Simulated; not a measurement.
# Ir2Ga4, a composed functional: a self-consistent calculation at fixed positions

Program: an electronic-structure code (development build), plane waves with its own PAW datasets. The cell is a known structure type with other elements put in, at an estimated volume. It was generated, and needn't be a real material.

## Input

Lengths are in Å, energies in eV and positions fractional. Keys for the starting density, mixing and convergence are left out.

```yaml
crystal:
  lattice:
    - [5.84185955, 0.0, 0.0]
    - [0.0, 3.58194324, 0.0]
    - [0.0, 0.0, 5.08356547]
  atoms:
    - { symbol: Ir, position: [0.0, 0.0, 0.1535] }
    - { symbol: Ir, position: [0.5, 0.5, 0.8465] }
    - { symbol: Ga, position: [0.808, 0.0, 0.632] }
    - { symbol: Ga, position: [0.192, 0.0, 0.632] }
    - { symbol: Ga, position: [0.308, 0.5, 0.368] }
    - { symbol: Ga, position: [0.692, 0.5, 0.368] }
kpoints:
  mp_grid: { grid: [3, 5, 4], shift: [0.0, 0.5, 0.0] }
magnetization:
  spin_polarized: false
scf:
  occupations: { method: fermi_dirac }
  lower_state_search: "off"
hamiltonian:
  pseudopotentials: { kind: paw }
  xc: { exchange: r2scan, correlation: pbe }
basis:
  ecutwfc: 500
```

## Result

- Free energy: -39049.6729 eV per cell, -6508.2788 eV per atom (its zero depends on the PAW datasets)
- Energy extrapolated to zero smearing: -39049.5939 eV per cell
- Valence electrons: 86
- k-points at the start of the run: 18
- Spin: not polarised

Electrons near each atom are the smooth valence density's integral over a sphere (radii in Å: Ir 1.40, Ga 1.40). The spheres may overlap, only waves up to 11 Å⁻¹ are summed, and the values aren't ionic charges.

| Atom | Electrons |
|---|---|
| Ir 1 | 15.69 |
| Ir 2 | 15.69 |
| Ga 3 | 12.43 |
| Ga 4 | 12.43 |
| Ga 5 | 12.43 |
| Ga 6 | 12.43 |

Long-wave Fourier components of the smooth valence density, as its integral over the cell times exp(-iG·r), in electrons:

| h k l | d, Å | Re | Im |
|---|---|---|---|
| 0 0 1 | 5.084 | -14.3 | 0.00 |
| 1 0 1 | 3.835 | 0.00 | -9.29 |
| 1 0 -1 | 3.835 | 0.00 | 9.29 |
| 1 1 0 | 3.054 | 33.3 | 0.00 |
| 1 -1 0 | 3.054 | 33.3 | 0.00 |
| 0 1 1 | 2.928 | 0.00 | 10.4 |
| 0 1 -1 | 2.928 | 0.00 | -10.4 |
| 2 0 0 | 2.921 | -7.23 | 0.00 |
| 1 1 1 | 2.618 | 1.49 | 0.00 |
| 1 1 -1 | 2.618 | 1.49 | 0.00 |
| 1 -1 1 | 2.618 | 1.49 | 0.00 |
| 1 -1 -1 | 2.618 | 1.49 | 0.00 |
| 0 0 2 | 2.542 | -8.90 | 0.00 |
| 2 0 1 | 2.533 | 25.9 | 0.00 |

This state isn't known to be the ground state.
